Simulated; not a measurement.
# F2O2KAm, BLYP: a self-consistent calculation at fixed positions

Program: an electronic-structure code (development build), plane waves with its own PAW datasets. The cell matches entry 4124620 of the Crystallography Open Database, at 1.032 times its volume per atom.

## Input

Lengths are in Å, energies in eV and positions fractional. Keys for the starting density, mixing and convergence are left out.

```yaml
crystal:
  lattice:
    - [1.326341, -4.051944, 0.0]
    - [0.0, 2.243049, -3.625766]
    - [5.526149, 4.051944, 0.0]
  atoms:
    - { symbol: F, position: [0.356, 0.644, 0.068] }
    - { symbol: F, position: [0.644, 0.356, 0.932] }
    - { symbol: O, position: [0.102, 0.898, 0.306] }
    - { symbol: O, position: [0.898, 0.102, 0.694] }
    - { symbol: K, position: [0.5, 0.5, 0.5] }
    - { symbol: Am, position: [0.0, 0.0, 0.0] }
kpoints:
  mp_grid: { grid: [5, 5, 3], shift: [0.5, 0.5, 0.5] }
magnetization:
  spin_polarized: false
scf:
  occupations: { method: fermi_dirac }
  lower_state_search: "off"
hamiltonian:
  pseudopotentials: { kind: paw }
  xc: blyp
basis:
  ecutwfc: 420
```

## Result

- Free energy: -19957.3160 eV per cell, -3326.2193 eV per atom (its zero depends on the PAW datasets)
- Energy extrapolated to zero smearing: -19957.1114 eV per cell
- Valence electrons: 52
- k-points at the start of the run: 24
- Spin: not polarised

Electrons near each atom are the smooth valence density's integral over a sphere (radii in Å: F 0.96, O 0.95, K 1.40, Am 1.40). The spheres may overlap, only waves up to 11 Å⁻¹ are summed, and the values aren't ionic charges.

| Atom | Electrons |
|---|---|
| F 1 | 6.70 |
| F 2 | 6.70 |
| O 3 | 5.61 |
| O 4 | 5.61 |
| K 5 | 7.86 |
| Am 6 | 14.66 |

Long-wave Fourier components of the smooth valence density, as the integral over the cell of the density times exp(-iG·r), in electrons:

| h k l | d, Å | Re | Im |
|---|---|---|---|
| 0 0 1 | 6.395 | 14.6 | 0.00 |
| 1 -1 -1 | 3.626 | 4.89 | 0.00 |
| 1 0 0 | 3.626 | 4.89 | 0.00 |
| 0 1 0 | 3.626 | 4.89 | 0.00 |
| 1 -1 0 | 3.446 | 15.5 | 0.00 |
| 1 0 -1 | 3.446 | 15.5 | 0.00 |
| 0 1 1 | 3.446 | 15.5 | 0.00 |
| 0 0 2 | 3.198 | 14.7 | 0.00 |
| 1 0 1 | 2.926 | -3.81 | 0.00 |
| 0 1 -1 | 2.926 | -3.81 | 0.00 |
| 1 -1 -2 | 2.926 | -3.81 | 0.00 |
| 1 -1 1 | 2.661 | -3.40 | 0.00 |
| 0 1 2 | 2.661 | -3.40 | 0.00 |
| 1 0 -2 | 2.661 | -3.40 | 0.00 |

This state isn't known to be the ground state.
